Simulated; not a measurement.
# Ag2Ga2S4, PBE: a self-consistent calculation at fixed positions

Program: an electronic-structure code (development build), plane waves with its own PAW datasets. The cell is a known structure type with other elements put in, then strained and with its atoms displaced. It was generated, and needn't be a real material.

## Input

Lengths are in Å, energies in eV and positions fractional. Keys for the starting density, mixing and convergence are left out.

```yaml
crystal:
  lattice:
    - [-0.001063, 5.883457, -0.011192]
    - [5.889175, -0.001063, -0.022334]
    - [2.964174, 2.951278, -5.257819]
  atoms:
    - { symbol: Ag, position: [0.993138, 0.031549, 0.973551] }
    - { symbol: Ag, position: [0.739775, 0.280922, 0.457763] }
    - { symbol: Ga, position: [0.4898, 0.487188, 0.019999] }
    - { symbol: Ga, position: [0.268816, 0.739639, 0.517089] }
    - { symbol: S, position: [0.39477, 0.453213, 0.727755] }
    - { symbol: S, position: [0.583, 0.096913, 0.26683] }
    - { symbol: S, position: [0.864419, 0.820081, 0.776791] }
    - { symbol: S, position: [0.170574, 0.596718, 0.246459] }
kpoints:
  mp_grid: { grid: [4, 4, 4], shift: [0.5, 0.0, 0.0] }
magnetization:
  spin_polarized: false
scf:
  occupations: { method: methfessel_paxton, width: 0.0436 }
  lower_state_search: "off"
hamiltonian:
  pseudopotentials: { kind: paw }
  xc: pbe
basis:
  ecutwfc: 420
```

## Result

- Free energy: -26358.4603 eV per cell, -3294.8075 eV per atom (its zero depends on the PAW datasets)
- Energy extrapolated to zero smearing: -26358.4603 eV per cell
- Valence electrons: 88
- k-points at the start of the run: 32
- Spin: not polarised

Electrons near each atom are the smooth valence density's integral over a sphere (radii in Å: Ag 1.40, Ga 1.40, S 1.32). The spheres may overlap, only waves up to 11 Å⁻¹ are summed, and the values aren't ionic charges.

| Atom | Electrons |
|---|---|
| Ag 1 | 17.97 |
| Ag 2 | 18.01 |
| Ga 3 | 12.30 |
| Ga 4 | 12.41 |
| S 5 | 5.54 |
| S 6 | 5.48 |
| S 7 | 5.33 |
| S 8 | 5.39 |

Long-wave Fourier components of the smooth valence density, as the integral over the cell of the density times exp(-iG·r), in electrons:

| h k l | d, Å | Re | Im |
|---|---|---|---|
| 0 0 1 | 5.241 | 0.07 | -1.86 |
| 0 1 1 | 5.151 | 1.27 | 4.05 |
| 1 0 1 | 5.139 | 11.7 | 1.24 |
| 1 0 0 | 5.122 | 0.54 | 4.14 |
| 0 1 0 | 5.118 | -1.38 | -6.16 |
| 1 -1 0 | 4.163 | 0.27 | 3.27 |
| 1 1 1 | 4.161 | 0.58 | 1.77 |
| 1 1 2 | 3.272 | 43.7 | -7.73 |
| 1 -1 -1 | 3.264 | 44.9 | -10.3 |
| 1 -1 1 | 3.256 | 43.2 | 19.0 |
| 1 1 0 | 3.246 | 44.5 | 7.90 |
| 0 1 2 | 3.015 | 10.2 | 0.25 |
| 1 0 2 | 3.009 | -7.21 | 9.71 |
| 1 0 -1 | 2.999 | 3.56 | -7.00 |

This state isn't known to be the ground state.
